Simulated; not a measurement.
# Sr15S16, r2SCAN: a self-consistent calculation at fixed positions

Program: an electronic-structure code (development build), plane waves with its own PAW datasets. The cell is a crystal's, with a point defect. It was generated, and needn't be a real material.

## Input

Lengths are in Å, energies in eV and positions fractional. Keys for the starting density, mixing and convergence are left out.

```yaml
crystal:
  lattice:
    - [-6.0048254, 6.0048254, 6.0048254]
    - [6.0048254, -6.0048254, 6.0048254]
    - [6.0048254, 6.0048254, -6.0048254]
  atoms:
    - { symbol: Sr, position: [0.0, 0.25, 0.75] }
    - { symbol: Sr, position: [0.0, 0.5, 0.5] }
    - { symbol: Sr, position: [0.0, 0.75, 0.25] }
    - { symbol: Sr, position: [0.25, 0.0, 0.75] }
    - { symbol: Sr, position: [0.25, 0.25, 0.5] }
    - { symbol: Sr, position: [0.25, 0.5, 0.25] }
    - { symbol: Sr, position: [0.25, 0.75, 0.0] }
    - { symbol: Sr, position: [0.5, 0.0, 0.5] }
    - { symbol: Sr, position: [0.5, 0.25, 0.25] }
    - { symbol: Sr, position: [0.5, 0.5, 0.0] }
    - { symbol: Sr, position: [0.5, 0.75, 0.75] }
    - { symbol: Sr, position: [0.75, 0.0, 0.25] }
    - { symbol: Sr, position: [0.75, 0.25, 0.0] }
    - { symbol: Sr, position: [0.75, 0.5, 0.75] }
    - { symbol: Sr, position: [0.75, 0.75, 0.5] }
    - { symbol: S, position: [0.5, 0.5, 0.5] }
    - { symbol: S, position: [0.5, 0.75, 0.25] }
    - { symbol: S, position: [0.5, 0.0, 0.0] }
    - { symbol: S, position: [0.5, 0.25, 0.75] }
    - { symbol: S, position: [0.75, 0.5, 0.25] }
    - { symbol: S, position: [0.75, 0.75, 0.0], spin: 0.1667 }
    - { symbol: S, position: [0.75, 0.0, 0.75], spin: 0.1667 }
    - { symbol: S, position: [0.75, 0.25, 0.5] }
    - { symbol: S, position: [0.0, 0.5, 0.0] }
    - { symbol: S, position: [0.0, 0.75, 0.75], spin: 0.1667 }
    - { symbol: S, position: [0.0, 0.0, 0.5] }
    - { symbol: S, position: [0.0, 0.25, 0.25], spin: 0.1667 }
    - { symbol: S, position: [0.25, 0.5, 0.75] }
    - { symbol: S, position: [0.25, 0.75, 0.5] }
    - { symbol: S, position: [0.25, 0.0, 0.25], spin: 0.1667 }
    - { symbol: S, position: [0.25, 0.25, 0.0], spin: 0.1667 }
kpoints:
  mp_grid: { grid: [2, 2, 2], shift: [0.0, 0.0, 0.0] }
magnetization:
  spin_polarized: true
scf:
  occupations: { method: fermi_dirac }
hamiltonian:
  pseudopotentials: { kind: paw }
  xc: r2scan
basis:
  ecutwfc: 500
total_charge: -1
```

## Result

- Free energy: -67885.2549 eV per cell, -2189.8469 eV per atom (its zero depends on the PAW datasets)
- Energy extrapolated to zero smearing: -67885.1281 eV per cell
- Valence electrons: 247
- k-points at the start of the run: 3
- Spin: collinear, with every site's spin moment under 0.01 μB

Electrons near each atom are the smooth valence density's integral over a sphere (radii in Å: Sr 1.40, S 1.32). The spheres may overlap, only waves up to 11 Å⁻¹ are summed, and the values aren't ionic charges.

| Atom | Electrons |
|---|---|
| Sr 1 | 8.03 |
| Sr 2 | 8.04 |
| Sr 3 | 8.03 |
| Sr 4 | 8.03 |
| Sr 5 | 8.03 |
| Sr 6 | 8.03 |
| Sr 7 | 8.03 |
| Sr 8 | 8.04 |
| Sr 9 | 8.03 |
| Sr 10 | 8.04 |
| Sr 11 | 8.03 |
| Sr 12 | 8.03 |
| Sr 13 | 8.03 |
| Sr 14 | 8.03 |
| Sr 15 | 8.03 |
| S 16 | 5.41 |
| S 17 | 5.41 |
| S 18 | 5.41 |
| S 19 | 5.41 |
| S 20 | 5.41 |
| S 21 | 5.33 |
| S 22 | 5.33 |
| S 23 | 5.41 |
| S 24 | 5.41 |
| S 25 | 5.33 |
| S 26 | 5.41 |
| S 27 | 5.33 |
| S 28 | 5.41 |
| S 29 | 5.41 |
| S 30 | 5.33 |
| S 31 | 5.33 |

Long-wave Fourier components of the smooth valence density, as its integral over the cell times exp(-iG·r), in electrons:

| h k l | d, Å | Re | Im |
|---|---|---|---|
| 0 0 1 | 8.492 | -8.62 | 0.00 |
| 0 1 0 | 8.492 | -8.62 | 0.00 |
| 0 1 -1 | 8.492 | -8.62 | 0.00 |
| 1 0 0 | 8.492 | -8.62 | 0.00 |
| 1 0 -1 | 8.492 | -8.62 | 0.00 |
| 1 -1 0 | 8.492 | -8.62 | 0.00 |
| 1 1 -1 | 6.005 | -7.61 | 0.00 |
| 1 -1 1 | 6.005 | -7.61 | 0.00 |
| 1 -1 -1 | 6.005 | -7.61 | 0.00 |
| 0 1 1 | 4.903 | -7.01 | 0.00 |
| 0 1 -2 | 4.903 | -7.01 | 0.00 |
| 0 2 -1 | 4.903 | -7.01 | 0.00 |
| 1 0 1 | 4.903 | -7.01 | 0.00 |
| 1 0 -2 | 4.903 | -7.01 | 0.00 |

This state isn't known to be the ground state.
